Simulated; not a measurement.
# RbScS2, PBE: a self-consistent calculation at fixed positions

Program: an electronic-structure code (development build), plane waves with its own PAW datasets. The cell is strained, with displaced atoms. It was generated, and needn't be a real material.

## Input

Lengths are in Å, energies in eV and positions fractional. Keys for the starting density, mixing and convergence are left out.

```yaml
crystal:
  lattice:
    - [1.868012, 3.294642, 0.07052]
    - [-1.920008, 3.324662, -0.044357]
    - [0.243852, -2.176647, 7.344691]
  atoms:
    - { symbol: Rb, position: [0.000588, 0.007416, 0.001357] }
    - { symbol: Sc, position: [0.500595, 0.510145, 0.50279] }
    - { symbol: S, position: [0.239548, 0.227509, 0.67934] }
    - { symbol: S, position: [0.784885, 0.75595, 0.3179] }
kpoints:
  mp_grid: { grid: [6, 6, 3], shift: [0.0, 0.5, 0.5] }
magnetization:
  spin_polarized: false
scf:
  occupations: { method: fermi_dirac }
  lower_state_search: "off"
hamiltonian:
  pseudopotentials: { kind: paw }
  xc: pbe
basis:
  ecutwfc: 420
```

## Result

- Free energy: -7214.0260 eV per cell, -1803.5065 eV per atom (its zero depends on the PAW datasets)
- Energy extrapolated to zero smearing: -7214.0260 eV per cell
- Valence electrons: 32
- k-points at the start of the run: 54
- Spin: not polarised

Electrons near each atom are the smooth valence density's integral over a sphere (radii in Å: Rb 1.40, Sc 1.40, S 1.32). The spheres may overlap, only waves up to 11 Å⁻¹ are summed, and the values aren't ionic charges.

| Atom | Electrons |
|---|---|
| Rb 1 | 7.51 |
| Sc 2 | 9.62 |
| S 3 | 5.46 |
| S 4 | 5.44 |

Long-wave Fourier components of the smooth valence density, as its integral over the cell times exp(-iG·r), in electrons:

| h k l | d, Å | Re | Im |
|---|---|---|---|
| 0 0 1 | 7.343 | -6.62 | 0.06 |
| 0 0 2 | 3.671 | 7.75 | -0.42 |
| 1 1 -1 | 3.268 | -0.79 | 0.10 |
| 1 0 0 | 3.253 | -1.18 | -0.07 |
| 0 1 0 | 3.247 | -1.50 | 0.24 |
| 0 1 -1 | 3.211 | 5.46 | -0.74 |
| 1 1 0 | 3.177 | 5.25 | -0.53 |
| 1 0 -1 | 3.080 | 5.36 | 0.58 |
| 1 0 1 | 2.879 | 14.2 | -0.46 |
| 1 1 -2 | 2.826 | 13.7 | -0.49 |
| 0 1 1 | 2.776 | 13.6 | -0.43 |
| 0 1 -2 | 2.709 | 0.96 | 0.18 |
| 1 1 1 | 2.657 | 0.47 | 0.24 |
| 1 0 -2 | 2.553 | 0.37 | -0.38 |

This state isn't known to be the ground state.
